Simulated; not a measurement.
# Cr2F4, LDA: a self-consistent calculation at fixed positions

Program: an electronic-structure code (development build), plane waves with its own PAW datasets. The cell is a known structure type with other elements put in, at an estimated volume. It was generated, and needn't be a real material.

## Input

Lengths are in Å, energies in eV and positions fractional. Keys for the starting density, mixing and convergence are left out.

```yaml
crystal:
  lattice:
    - [4.8966229, 0.0, 0.0]
    - [0.0, 4.8966229, 0.0]
    - [0.0, 0.0, 3.21880327]
  atoms:
    - { symbol: Cr, position: [0.0, 0.0, 0.0], spin: 4.0 }
    - { symbol: Cr, position: [0.5, 0.5, 0.5], spin: 4.0 }
    - { symbol: F, position: [0.304, 0.304, 0.0] }
    - { symbol: F, position: [0.696, 0.696, 0.0] }
    - { symbol: F, position: [0.804, 0.196, 0.5] }
    - { symbol: F, position: [0.196, 0.804, 0.5] }
kpoints:
  mp_grid: { grid: [4, 4, 6], shift: [0.5, 0.5, 0.0] }
magnetization:
  spin_polarized: true
scf:
  occupations: { method: fermi_dirac, width: 0.0866 }
hamiltonian:
  pseudopotentials: { kind: paw }
  xc: lda
basis:
  ecutwfc: 420
```

## Result

- Free energy: -9821.6994 eV per cell, -1636.9499 eV per atom (its zero depends on the PAW datasets)
- Energy extrapolated to zero smearing: -9821.6623 eV per cell
- Valence electrons: 56
- k-points at the start of the run: 12
- Spin: collinear
- Total spin moment of the cell: about 8.0 μB

Electrons near each atom are the smooth valence density's integral over a sphere (radii in Å: Cr 1.40, F 0.96). The spheres may overlap, only waves up to 11 Å⁻¹ are summed, and the values aren't ionic charges. The spin moments are the program's own, from other spheres that don't overlap.

| Atom | Electrons | Spin moment, μB |
|---|---|---|
| Cr 1 | 13.23 | 3.23 |
| Cr 2 | 13.23 | 3.23 |
| F 3 | 6.69 | 0.04 |
| F 4 | 6.69 | 0.04 |
| F 5 | 6.69 | 0.04 |
| F 6 | 6.69 | 0.04 |

Long-wave Fourier components of the smooth valence density, as the integral over the cell of the density times exp(-iG·r), in electrons:

| h k l | d, Å | Re | Im |
|---|---|---|---|
| 1 1 0 | 3.462 | 22.8 | 0.00 |
| 1 -1 0 | 3.462 | 22.8 | 0.00 |
| 0 1 1 | 2.690 | 10.6 | 0.00 |
| 0 1 -1 | 2.690 | 10.6 | 0.00 |
| 1 0 1 | 2.690 | 10.6 | 0.00 |
| 1 0 -1 | 2.690 | 10.6 | 0.00 |
| 0 2 0 | 2.448 | 1.44 | 0.00 |
| 2 0 0 | 2.448 | 1.44 | 0.00 |
| 1 1 1 | 2.357 | -16.5 | 0.00 |
| 1 1 -1 | 2.357 | -16.5 | 0.00 |
| 1 -1 1 | 2.357 | 16.5 | 0.00 |
| 1 -1 -1 | 2.357 | 16.5 | 0.00 |
| 1 2 0 | 2.190 | 10.3 | 0.00 |
| 1 -2 0 | 2.190 | -10.3 | 0.00 |

This state isn't known to be the ground state.
